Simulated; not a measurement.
# LaBi2O4I, a composed functional: a self-consistent calculation at fixed positions

Program: an electronic-structure code (development build), plane waves with its own PAW datasets. The cell is a slab in vacuum. It was generated, and needn't be a real material.

## Input

Lengths are in Å, energies in eV and positions fractional. Keys for the starting density, mixing and convergence are left out.

```yaml
crystal:
  lattice:
    - [3.93003, 0.0, 0.0]
    - [-0.003062, -9.471077, 0.0]
    - [0.0, 0.0, 13.550906]
  atoms:
    - { symbol: La, position: [0.994963, 0.003789, 0.076246] }
    - { symbol: Bi, position: [0.505484, 0.735872, 0.214276] }
    - { symbol: Bi, position: [0.49949, 0.265907, 0.223245] }
    - { symbol: O, position: [0.002316, 0.851231, 0.214139] }
    - { symbol: O, position: [0.513101, 0.852354, 0.073576] }
    - { symbol: O, position: [0.016182, 0.15303, 0.218864] }
    - { symbol: O, position: [0.4987, 0.154155, 0.070692] }
    - { symbol: I, position: [0.998916, 0.495603, 0.069703] }
kpoints:
  mp_grid: { grid: [5, 2, 1], shift: [0.5, 0.0, 0.0] }
magnetization:
  spin_polarized: false
scf:
  occupations: { method: fermi_dirac }
  lower_state_search: "off"
hamiltonian:
  pseudopotentials: { kind: paw }
  xc:
    exchange: { pbe: { weight: 1.0, kappa: 1.091, mu: 0.2396 } }
    correlation: { pbe: { weight: 1.0, beta: 0.0411 } }
basis:
  ecutwfc: 420
```

## Result

- Free energy: -41052.7498 eV per cell, -5131.5937 eV per atom (its zero depends on the PAW datasets)
- Energy extrapolated to zero smearing: -41052.7495 eV per cell
- Valence electrons: 82
- k-points at the start of the run: 6
- Spin: not polarised

Electrons near each atom are the smooth valence density's integral over a sphere (radii in Å: La 1.40, Bi 1.40, O 0.95, I 1.40). The spheres may overlap, only waves up to 11 Å⁻¹ are summed, and the values aren't ionic charges.

| Atom | Electrons |
|---|---|
| La 1 | 8.29 |
| Bi 2 | 12.66 |
| Bi 3 | 12.63 |
| O 4 | 5.63 |
| O 5 | 5.62 |
| O 6 | 5.63 |
| O 7 | 5.58 |
| I 8 | 15.05 |

Long-wave Fourier components of the smooth valence density, as the integral over the cell of the density times exp(-iG·r), in electrons:

| h k l | d, Å | Re | Im |
|---|---|---|---|
| 0 0 1 | 13.551 | 43.1 | -56.8 |
| 0 1 0 | 9.471 | 4.80 | -0.88 |
| 0 1 1 | 7.763 | 0.39 | -4.86 |
| 0 1 -1 | 7.763 | 1.40 | 5.04 |
| 0 0 2 | 6.776 | -12.2 | -42.5 |
| 0 1 2 | 5.511 | -3.66 | -2.28 |
| 0 1 -2 | 5.511 | -5.61 | 2.47 |
| 0 2 0 | 4.736 | -8.33 | 0.90 |
| 0 0 3 | 4.517 | -11.7 | -3.62 |
| 0 2 1 | 4.470 | 10.3 | 17.3 |
| 0 2 -1 | 4.470 | 9.07 | -16.1 |
| 0 1 3 | 4.077 | -2.87 | 1.23 |
| 0 1 -3 | 4.077 | -4.17 | -5.30 |
| 1 0 0 | 3.930 | -1.53 | 0.36 |

This state isn't known to be the ground state.
